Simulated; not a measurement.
# EuIr, PBE: a self-consistent calculation at fixed positions

Program: an electronic-structure code (development build), plane waves with its own PAW datasets. The cell is a known structure type with other elements put in, then strained and with its atoms displaced. It was generated, and needn't be a real material.

## Input

Lengths are in Å, energies in eV and positions fractional. Keys for the starting density, mixing and convergence are left out.

```yaml
crystal:
  lattice:
    - [0.02038, 2.834085, 2.748189]
    - [2.700438, 0.06987, 2.698699]
    - [2.7027, 2.786856, 0.067608]
  atoms:
    - { symbol: Eu, position: [0.986835, 0.013294, 0.987658] }
    - { symbol: Ir, position: [0.492801, 0.501715, 0.508692] }
kpoints:
  mp_grid: { grid: [6, 6, 6], shift: [0.0, 0.5, 0.0] }
magnetization:
  spin_polarized: false
scf:
  occupations: { method: fermi_dirac }
  lower_state_search: "off"
hamiltonian:
  pseudopotentials: { kind: paw }
  xc: pbe
basis:
  ecutwfc: 420
```

## Result

- Free energy: -20695.8151 eV per cell, -10347.9075 eV per atom (its zero depends on the PAW datasets)
- Energy extrapolated to zero smearing: -20695.4805 eV per cell
- Valence electrons: 34
- k-points at the start of the run: 108
- Spin: not polarised

Electrons near each atom are the smooth valence density's integral over a sphere (radii in Å: Eu 1.40, Ir 1.40). The spheres may overlap, only waves up to 11 Å⁻¹ are summed, and the values aren't ionic charges.

| Atom | Electrons |
|---|---|
| Eu 1 | 15.17 |
| Ir 2 | 16.17 |

Long-wave Fourier components of the smooth valence density, as its integral over the cell times exp(-iG·r), in electrons:

| h k l | d, Å | Re | Im |
|---|---|---|---|
| 1 1 1 | 3.198 | -0.48 | 1.00 |
| 1 0 0 | 3.166 | -0.47 | 0.36 |
| 0 0 1 | 3.095 | -0.43 | 1.34 |
| 0 1 0 | 3.092 | -0.45 | -0.72 |
| 1 0 1 | 2.773 | 18.0 | 1.33 |
| 0 1 1 | 2.691 | 17.5 | -0.63 |
| 1 1 0 | 2.688 | 17.5 | 0.30 |
| 2 1 1 | 1.973 | 11.1 | 1.04 |
| 1 1 2 | 1.939 | 10.8 | 0.44 |
| 1 -1 0 | 1.924 | 10.6 | 1.19 |
| 1 2 1 | 1.908 | 10.5 | -0.20 |
| 1 0 -1 | 1.896 | 10.4 | 0.54 |
| 0 1 -1 | 1.890 | 10.3 | -0.62 |
| 2 1 2 | 1.688 | 0.13 | 1.10 |

This state isn't known to be the ground state.
